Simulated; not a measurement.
# O5FPtNa2H6, a composed functional: a self-consistent calculation at fixed positions

Program: an electronic-structure code (development build), plane waves with its own PAW datasets. The cell is a crystal's, with a point defect. It was generated, and needn't be a real material.

## Input

Lengths are in Å, energies in eV and positions fractional. Keys for the starting density, mixing and convergence are left out.

```yaml
crystal:
  lattice:
    - [2.93789, 5.080006, -0.041031]
    - [-2.95629, 5.090629, -0.057675]
    - [0.013573, -0.046472, 4.805883]
  atoms:
    - { symbol: O, position: [0.29275, 0.733557, 0.254122] }
    - { symbol: O, position: [0.992742, 0.288727, 0.238575] }
    - { symbol: F, position: [0.727036, 0.971306, 0.245886] }
    - { symbol: O, position: [0.700709, 0.284155, 0.748474] }
    - { symbol: O, position: [0.039706, 0.696812, 0.737243] }
    - { symbol: O, position: [0.267457, 0.030733, 0.766449] }
    - { symbol: Pt, position: [0.998755, 0.008347, 0.993001] }
    - { symbol: Na, position: [0.343535, 0.319784, 0.978025] }
    - { symbol: Na, position: [0.67367, 0.651829, 0.995272] }
    - { symbol: H, position: [0.330977, 0.787579, 0.409884] }
    - { symbol: H, position: [0.843747, 0.360661, 0.417494] }
    - { symbol: H, position: [0.808681, 0.870867, 0.412564] }
    - { symbol: H, position: [0.676488, 0.184296, 0.583708] }
    - { symbol: H, position: [0.168849, 0.629327, 0.590531] }
    - { symbol: H, position: [0.170305, 0.165106, 0.578459] }
kpoints:
  mp_grid: { grid: [4, 4, 4], shift: [0.0, 0.5, 0.0] }
magnetization:
  spin_polarized: false
scf:
  occupations: { method: fermi_dirac }
  lower_state_search: "off"
hamiltonian:
  pseudopotentials: { kind: paw }
  xc: { exchange: r2scan, correlation: pbesol }
basis:
  ecutwfc: 500
```

## Result

- Free energy: -19287.2709 eV per cell, -1285.8181 eV per atom (its zero depends on the PAW datasets)
- Energy extrapolated to zero smearing: -19287.2017 eV per cell
- Valence electrons: 79
- k-points at the start of the run: 32
- Spin: not polarised

Electrons near each atom are the smooth valence density's integral over a sphere (radii in Å: O 0.95, F 0.96, Pt 1.40, Na 1.40, H 0.66). The spheres may overlap, only waves up to 11 Å⁻¹ are summed, and the values aren't ionic charges.

| Atom | Electrons |
|---|---|
| O 1 | 5.96 |
| O 2 | 5.75 |
| F 3 | 6.89 |
| O 4 | 5.82 |
| O 5 | 5.86 |
| O 6 | 5.76 |
| Pt 7 | 17.28 |
| Na 8 | 8.44 |
| Na 9 | 8.33 |
| H 10 | 1.34 |
| H 11 | 0.71 |
| H 12 | 0.98 |
| H 13 | 0.93 |
| H 14 | 1.06 |
| H 15 | 0.70 |

Long-wave Fourier components of the smooth valence density, as its integral over the cell times exp(-iG·r), in electrons:

| h k l | d, Å | Re | Im |
|---|---|---|---|
| 0 1 0 | 5.107 | 14.0 | -1.51 |
| 1 0 0 | 5.092 | 13.7 | 0.03 |
| 1 1 0 | 5.085 | 13.6 | -0.43 |
| 0 0 1 | 4.805 | 26.6 | 1.10 |
| 1 1 -1 | 3.527 | 6.34 | -2.63 |
| 0 1 -1 | 3.525 | 1.79 | -0.13 |
| 1 0 -1 | 3.503 | 0.73 | 0.51 |
| 1 0 1 | 3.486 | 8.03 | 0.31 |
| 0 1 1 | 3.474 | 9.06 | -3.85 |
| 1 1 1 | 3.459 | 2.24 | -1.11 |
| 1 -1 0 | 2.947 | 11.3 | -0.05 |
| 1 2 0 | 2.943 | 9.60 | 1.80 |
| 2 1 0 | 2.934 | 10.3 | -1.22 |
| 0 2 0 | 2.554 | -3.79 | -1.73 |

This state isn't known to be the ground state.
